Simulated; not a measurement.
# CoF6Rb2, PBEsol: a self-consistent calculation at fixed positions

Program: an electronic-structure code (development build), plane waves with its own PAW datasets. The cell is a known structure type with other elements put in, at an estimated volume. It was generated, and needn't be a real material.

## Input

Lengths are in Å, energies in eV and positions fractional. Keys for the starting density, mixing and convergence are left out.

```yaml
crystal:
  lattice:
    - [0.0, 4.29600931, 4.29600931]
    - [4.29600931, 0.0, 4.29600931]
    - [4.29600931, 4.29600931, 0.0]
  atoms:
    - { symbol: Co, position: [0.0, 0.0, 0.0], spin: 3.0 }
    - { symbol: F, position: [0.79, 0.21, 0.21], spin: 0.0 }
    - { symbol: F, position: [0.21, 0.79, 0.21], spin: 0.0 }
    - { symbol: F, position: [0.21, 0.79, 0.79], spin: 0.0 }
    - { symbol: F, position: [0.79, 0.21, 0.79], spin: 0.0 }
    - { symbol: F, position: [0.21, 0.21, 0.79], spin: 0.0 }
    - { symbol: F, position: [0.79, 0.79, 0.21], spin: 0.0 }
    - { symbol: Rb, position: [0.25, 0.25, 0.25], spin: 0.0 }
    - { symbol: Rb, position: [0.75, 0.75, 0.75], spin: 0.0 }
kpoints:
  mp_grid: { grid: [4, 4, 4], shift: [0.0, 0.0, 0.0] }
magnetization:
  spin_polarized: true
scf:
  occupations: { method: fermi_dirac }
hamiltonian:
  pseudopotentials: { kind: paw }
  xc: pbesol
basis:
  ecutwfc: 420
```

## Result

- Free energy: -16333.7853 eV per cell, -1814.8650 eV per atom (its zero depends on the PAW datasets)
- Energy extrapolated to zero smearing: -16333.6910 eV per cell
- Valence electrons: 77
- k-points at the start of the run: 8
- Spin: collinear
- Total spin moment of the cell: about 1.0 μB

Electrons near each atom are the smooth valence density's integral over a sphere (radii in Å: Co 1.39, F 0.96, Rb 1.40). The spheres may overlap, only waves up to 11 Å⁻¹ are summed, and the values aren't ionic charges. The spin moments are the program's own, from other spheres that don't overlap.

| Atom | Electrons | Spin moment, μB |
|---|---|---|
| Co 1 | 18.66 | 0.75 |
| F 2 | 6.66 | 0.03 |
| F 3 | 6.66 | 0.03 |
| F 4 | 6.66 | 0.03 |
| F 5 | 6.66 | 0.03 |
| F 6 | 6.66 | 0.03 |
| F 7 | 6.66 | 0.03 |
| Rb 8 | 7.48 | 0.00 |
| Rb 9 | 7.48 | 0.00 |

Long-wave Fourier components of the smooth valence density, as its integral over the cell times exp(-iG·r), in electrons:

| h k l | d, Å | Re | Im |
|---|---|---|---|
| 0 0 1 | 4.961 | 24.3 | 0.00 |
| 0 1 0 | 4.961 | 24.3 | 0.00 |
| 1 0 0 | 4.961 | 24.3 | 0.00 |
| 1 1 1 | 4.961 | 24.3 | 0.00 |
| 0 1 1 | 4.296 | 16.4 | 0.00 |
| 1 0 1 | 4.296 | 16.4 | 0.00 |
| 1 1 0 | 4.296 | 16.4 | 0.00 |
| 0 1 -1 | 3.038 | 12.5 | 0.00 |
| 1 0 -1 | 3.038 | 12.5 | 0.00 |
| 1 1 2 | 3.038 | 12.5 | 0.00 |
| 1 2 1 | 3.038 | 12.5 | 0.00 |
| 1 -1 0 | 3.038 | 12.5 | 0.00 |
| 2 1 1 | 3.038 | 12.5 | 0.00 |
| 0 1 2 | 2.591 | 9.44 | 0.00 |

This state isn't known to be the ground state.
